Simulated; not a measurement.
# Mn4Sn2, r2SCAN: a self-consistent calculation at fixed positions

Program: an electronic-structure code (development build), plane waves with its own PAW datasets. The cell is disordered. It was generated, and needn't be a real material.

## Input

Lengths are in Å, energies in eV and positions fractional. Keys for the starting density, mixing and convergence are left out.

```yaml
crystal:
  lattice:
    - [4.478667, -0.058375, -0.056358]
    - [0.188226, 4.470535, 0.125581]
    - [0.280625, 0.046706, 5.056224]
  atoms:
    - { symbol: Mn, position: [0.685717, 0.990624, 0.473222] }
    - { symbol: Mn, position: [0.874374, 0.497605, 0.31373] }
    - { symbol: Sn, position: [0.027323, 0.752184, 0.80144] }
    - { symbol: Sn, position: [0.321447, 0.208197, 0.141806] }
    - { symbol: Mn, position: [0.224613, 0.25719, 0.646652] }
    - { symbol: Mn, position: [0.517792, 0.713423, 0.987315] }
kpoints:
  mp_grid: { grid: [4, 4, 4], shift: [0.5, 0.0, 0.5] }
magnetization:
  spin_polarized: false
scf:
  occupations: { method: fermi_dirac, width: 0.0278 }
  lower_state_search: "off"
hamiltonian:
  pseudopotentials: { kind: paw }
  xc: r2scan
basis:
  ecutwfc: 500
```

## Result

- Free energy: -27685.0080 eV per cell, -4614.1680 eV per atom (its zero depends on the PAW datasets)
- Energy extrapolated to zero smearing: -27684.9941 eV per cell
- Valence electrons: 88
- k-points at the start of the run: 32
- Spin: not polarised

Electrons near each atom are the smooth valence density's integral over a sphere (radii in Å: Mn 1.40, Sn 1.40). The spheres may overlap, only waves up to 11 Å⁻¹ are summed, and the values aren't ionic charges.

| Atom | Electrons |
|---|---|
| Mn 1 | 14.56 |
| Mn 2 | 14.57 |
| Sn 3 | 12.72 |
| Sn 4 | 12.67 |
| Mn 5 | 14.71 |
| Mn 6 | 14.81 |

Long-wave Fourier components of the smooth valence density, as its integral over the cell times exp(-iG·r), in electrons:

| h k l | d, Å | Re | Im |
|---|---|---|---|
| 0 0 1 | 5.056 | -2.14 | -0.81 |
| 1 0 0 | 4.474 | -0.75 | -1.96 |
| 0 1 0 | 4.471 | -0.52 | 0.60 |
| 1 0 1 | 3.422 | 2.25 | -5.32 |
| 0 1 1 | 3.415 | -14.8 | 20.7 |
| 0 1 -1 | 3.287 | -0.12 | 8.21 |
| 1 0 -1 | 3.283 | -23.1 | -15.9 |
| 1 1 0 | 3.206 | -28.7 | -0.08 |
| 1 -1 0 | 3.121 | 7.84 | 0.99 |
| 1 1 1 | 2.781 | 0.46 | -5.29 |
| 1 -1 1 | 2.658 | 2.72 | 5.49 |
| 1 -1 -1 | 2.653 | 10.2 | -12.9 |
| 1 1 -1 | 2.640 | 18.6 | -17.6 |
| 0 0 2 | 2.528 | 1.99 | -0.33 |

This state isn't known to be the ground state.
